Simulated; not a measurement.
# Bi4S3, PBE: a self-consistent calculation at fixed positions

Program: an electronic-structure code (development build), plane waves with its own PAW datasets. The cell is strained, with displaced atoms. It was generated, and needn't be a real material.

## Input

Lengths are in Å, energies in eV and positions fractional. Keys for the starting density, mixing and convergence are left out.

```yaml
crystal:
  lattice:
    - [2.136812, 3.693969, -0.00017]
    - [-2.132019, 3.691202, -0.001959]
    - [0.004033, -2.465592, 13.428725]
  atoms:
    - { symbol: Bi, position: [0.163993, 0.093723, 0.410349] }
    - { symbol: Bi, position: [0.908415, 0.778551, 0.566234] }
    - { symbol: Bi, position: [0.232152, 0.285216, 0.860802] }
    - { symbol: Bi, position: [0.760126, 0.695311, 0.129912] }
    - { symbol: S, position: [0.034804, 0.984144, 0.997499] }
    - { symbol: S, position: [0.417841, 0.40561, 0.287842] }
    - { symbol: S, position: [0.624996, 0.542965, 0.719121] }
kpoints:
  mp_grid: { grid: [5, 5, 2], shift: [0.5, 0.0, 0.5] }
magnetization:
  spin_polarized: false
scf:
  occupations: { method: fermi_dirac }
  lower_state_search: "off"
hamiltonian:
  pseudopotentials: { kind: paw }
  xc: pbe
basis:
  ecutwfc: 420
```

## Result

- Free energy: -52292.3340 eV per cell, -7470.3334 eV per atom (its zero depends on the PAW datasets)
- Energy extrapolated to zero smearing: -52292.2728 eV per cell
- Valence electrons: 78
- k-points at the start of the run: 25
- Spin: not polarised

Electrons near each atom are the smooth valence density's integral over a sphere (radii in Å: Bi 1.40, S 1.32). The spheres may overlap, only waves up to 11 Å⁻¹ are summed, and the values aren't ionic charges.

| Atom | Electrons |
|---|---|
| Bi 1 | 12.71 |
| Bi 2 | 12.70 |
| Bi 3 | 12.57 |
| Bi 4 | 12.54 |
| S 5 | 5.14 |
| S 6 | 5.09 |
| S 7 | 5.06 |

Long-wave Fourier components of the smooth valence density, as its integral over the cell times exp(-iG·r), in electrons:

| h k l | d, Å | Re | Im |
|---|---|---|---|
| 0 0 1 | 13.428 | -3.03 | -1.16 |
| 0 0 2 | 6.714 | 6.94 | 2.47 |
| 0 0 3 | 4.476 | -10.7 | -2.15 |
| 1 0 0 | 3.683 | 12.4 | -2.91 |
| 0 1 0 | 3.678 | 1.60 | 3.06 |
| 1 1 -1 | 3.677 | -0.34 | -0.09 |
| 1 0 -1 | 3.637 | -9.28 | 0.22 |
| 0 1 -1 | 3.634 | -11.0 | -0.07 |
| 1 1 0 | 3.632 | -15.7 | -2.58 |
| 1 0 1 | 3.472 | -2.13 | 3.15 |
| 1 1 -2 | 3.467 | -8.47 | -0.82 |
| 0 1 1 | 3.467 | -2.72 | -6.16 |
| 1 0 -2 | 3.360 | -14.9 | 0.91 |
| 0 1 -2 | 3.359 | -15.6 | -0.71 |

This state isn't known to be the ground state.
